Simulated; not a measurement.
# KLaP2, PBE: a self-consistent calculation at fixed positions

Program: an electronic-structure code (development build), plane waves with its own PAW datasets. The cell is a known structure type with other elements put in, at an estimated volume. It was generated, and needn't be a real material.

## Input

Lengths are in Å, energies in eV and positions fractional. Keys for the starting density, mixing and convergence are left out.

```yaml
crystal:
  lattice:
    - [4.024112, 0.0, 0.0]
    - [-2.012056, 3.48499, 0.0]
    - [-2.012056, 1.161663, 6.782988]
  atoms:
    - { symbol: K, position: [0.0, 0.0, 0.0] }
    - { symbol: La, position: [0.5, 0.5, 0.5] }
    - { symbol: P, position: [0.24, 0.76, 0.72] }
    - { symbol: P, position: [0.76, 0.24, 0.28] }
kpoints:
  mp_grid: { grid: [5, 5, 3], shift: [0.5, 0.5, 0.0] }
magnetization:
  spin_polarized: false
scf:
  occupations: { method: fermi_dirac }
  lower_state_search: "off"
hamiltonian:
  pseudopotentials: { kind: paw }
  xc: pbe
basis:
  ecutwfc: 420
```

## Result

- Free energy: -9300.1773 eV per cell, -2325.0443 eV per atom (its zero depends on the PAW datasets)
- Energy extrapolated to zero smearing: -9300.0877 eV per cell
- Valence electrons: 30
- k-points at the start of the run: 24
- Spin: not polarised

Electrons near each atom are the smooth valence density's integral over a sphere (radii in Å: K 1.40, La 1.40, P 1.39). The spheres may overlap, only waves up to 11 Å⁻¹ are summed, and the values aren't ionic charges.

| Atom | Electrons |
|---|---|
| K 1 | 7.98 |
| La 2 | 8.46 |
| P 3 | 4.49 |
| P 4 | 4.49 |

Long-wave Fourier components of the smooth valence density, as its integral over the cell times exp(-iG·r), in electrons:

| h k l | d, Å | Re | Im |
|---|---|---|---|
| 0 0 1 | 6.783 | -2.58 | 0.00 |
| 1 0 0 | 3.435 | 1.04 | 0.00 |
| 0 1 0 | 3.435 | 1.04 | 0.00 |
| 1 -1 -1 | 3.435 | 1.03 | 0.00 |
| 0 0 2 | 3.392 | 6.24 | 0.00 |
| 0 1 1 | 3.297 | 5.84 | 0.00 |
| 1 0 -1 | 3.297 | 5.84 | 0.00 |
| 1 -1 0 | 3.297 | 5.83 | 0.00 |
| 0 1 -1 | 2.875 | 11.8 | 0.00 |
| 1 0 1 | 2.875 | 11.8 | 0.00 |
| 1 -1 -2 | 2.875 | 11.8 | 0.00 |
| 0 1 2 | 2.647 | 2.13 | 0.00 |
| 1 0 -2 | 2.647 | 2.13 | 0.00 |
| 1 -1 1 | 2.647 | 2.13 | 0.00 |

This state isn't known to be the ground state.
